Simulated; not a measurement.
# Pt2CdSr2, PBEsol: a self-consistent calculation at fixed positions

Program: an electronic-structure code (development build), plane waves with its own PAW datasets. The cell matches entry 2241454 of the Crystallography Open Database, at 0.976 times its volume per atom.

## Input

Lengths are in Å, energies in eV and positions fractional. Keys for the starting density, mixing and convergence are left out.

```yaml
crystal:
  lattice:
    - [-2.261386, 2.943581, 4.556597]
    - [4.522772, 0.0, 0.0]
    - [2.261386, 2.943581, -4.556597]
  atoms:
    - { symbol: Pt, position: [0.73034, 0.5, 0.73034] }
    - { symbol: Pt, position: [0.26966, 0.5, 0.26966] }
    - { symbol: Cd, position: [0.0, 0.0, 0.0] }
    - { symbol: Sr, position: [0.69995, 0.19995, 0.30005] }
    - { symbol: Sr, position: [0.30005, 0.80005, 0.69995] }
kpoints:
  mp_grid: { grid: [4, 5, 4], shift: [0.0, 0.5, 0.0] }
magnetization:
  spin_polarized: false
scf:
  occupations: { method: fermi_dirac }
  lower_state_search: "off"
hamiltonian:
  pseudopotentials: { kind: paw }
  xc: pbesol
basis:
  ecutwfc: 420
```

## Result

- Free energy: -39939.7345 eV per cell, -7987.9469 eV per atom (its zero depends on the PAW datasets)
- Energy extrapolated to zero smearing: -39939.7027 eV per cell
- Valence electrons: 76
- k-points at the start of the run: 27
- Spin: not polarised

Electrons near each atom are the smooth valence density's integral over a sphere (radii in Å: Pt 1.40, Cd 1.40, Sr 1.40). The spheres may overlap, only waves up to 11 Å⁻¹ are summed, and the values aren't ionic charges.

| Atom | Electrons |
|---|---|
| Pt 1 | 16.96 |
| Pt 2 | 16.96 |
| Cd 3 | 18.90 |
| Sr 4 | 8.10 |
| Sr 5 | 8.10 |

Long-wave Fourier components of the smooth valence density, as its integral over the cell times exp(-iG·r), in electrons:

| h k l | d, Å | Re | Im |
|---|---|---|---|
| 0 0 1 | 4.945 | 8.91 | 0.00 |
| 1 0 0 | 4.945 | 8.91 | 0.00 |
| 1 0 -1 | 4.557 | 34.5 | 0.00 |
| 0 1 0 | 4.051 | -7.49 | 0.00 |
| 1 -1 -1 | 4.051 | -7.48 | 0.00 |
| 0 1 1 | 3.587 | 6.82 | 0.00 |
| 1 -1 0 | 3.587 | 6.82 | 0.00 |
| 1 0 1 | 2.944 | 1.63 | 0.00 |
| 0 1 -1 | 2.818 | 22.3 | 0.00 |
| 1 1 0 | 2.818 | 22.3 | 0.00 |
| 1 -1 -2 | 2.818 | 22.3 | 0.00 |
| 2 -1 -1 | 2.818 | 22.3 | 0.00 |
| 1 0 -2 | 2.700 | 16.6 | 0.00 |
| 2 0 -1 | 2.700 | 16.6 | 0.00 |

This state isn't known to be the ground state.
